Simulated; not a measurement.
# MnCl2, PBE +U with spin-orbit coupling: a self-consistent calculation at fixed positions

Program: an electronic-structure code (development build), plane waves with its own PAW datasets. The cell is a known structure type with other elements put in, at an estimated volume. It was generated, and needn't be a real material.

## Input

Lengths are in Å, energies in eV and positions fractional. Keys for the starting density, mixing and convergence are left out.

```yaml
crystal:
  lattice:
    - [1.043108, -3.473563, 0.0]
    - [0.0, 1.8934, -3.093346]
    - [6.305054, 0.0, 0.0]
  atoms:
    - { symbol: Mn, position: [0.0, 0.0, 0.0], spin: 4.5, spin_axis: [1.0, 0.0, 0.0] }
    - { symbol: Cl, position: [0.5, 0.75, 0.75] }
    - { symbol: Cl, position: [0.5, 0.25, 0.25] }
kpoints:
  mp_grid: { grid: [6, 6, 3], shift: [0.5, 0.0, 0.5] }
magnetization:
  noncollinear: true
  spin_orbit: true
scf:
  occupations: { method: fermi_dirac }
hamiltonian:
  pseudopotentials: { kind: paw_fr }
  xc: pbe
  hubbard:
    projectors: all-electron-ortho-atomic
    sites: [{ species: Mn, l: d, u_eff: 3.75 }]
basis:
  ecutwfc: 420
```

## Result

- Free energy: -6060.6203 eV per cell, -2020.2068 eV per atom (its zero depends on the PAW datasets)
- Energy extrapolated to zero smearing: -6060.6203 eV per cell
- Valence electrons: 29
- k-points at the start of the run: 33
- Spin: spinor wavefunctions
- Total spin moment of the cell: about (5.0, 0.0, 0.0) μB

Electrons near each atom are the smooth valence density's integral over a sphere (radii in Å: Mn 1.40, Cl 1.28). The spheres may overlap, only waves up to 11 Å⁻¹ are summed, and the values aren't ionic charges. The spin moments are the program's own, under a smooth weight round each atom that overlaps its neighbours', so an atom can show some of a neighbour's spin and they needn't add up to the total.

| Atom | Electrons | Spin moment (x, y, z), μB |
|---|---|---|
| Mn 1 | 13.81 | 4.29, 0.00, 0.00 |
| Cl 2 | 6.25 | 0.11, 0.00, 0.00 |
| Cl 3 | 6.25 | 0.11, 0.00, 0.00 |

Eigenvalues of the Hubbard occupation matrices (spin and orbital together):

- Mn 1 3d: 0.02 0.02 0.02 0.09 0.09 1.00 1.00 1.00 1.00 1.00

Long-wave Fourier components of the smooth valence density, as its integral over the cell times exp(-iG·r), in electrons:

| h k l | d, Å | Re | Im |
|---|---|---|---|
| 0 0 1 | 5.947 | 13.2 | 0.00 |
| 0 1 0 | 3.093 | 10.4 | 0.00 |
| 1 -1 0 | 3.093 | 10.4 | 0.00 |
| 1 0 1 | 3.093 | 10.4 | 0.00 |
| 0 0 2 | 2.974 | 3.31 | 0.00 |
| 1 0 0 | 2.963 | 3.28 | 0.00 |
| 0 1 1 | 2.963 | 3.28 | 0.00 |
| 1 -1 1 | 2.963 | 3.28 | 0.00 |
| 1 -1 -1 | 2.568 | 14.8 | 0.00 |
| 0 1 -1 | 2.568 | 14.8 | 0.00 |
| 1 0 2 | 2.568 | 14.8 | 0.00 |
| 1 0 -1 | 2.358 | 8.65 | 0.00 |
| 0 1 2 | 2.358 | 8.65 | 0.00 |
| 1 -1 2 | 2.358 | 8.65 | 0.00 |

This state isn't known to be the ground state.
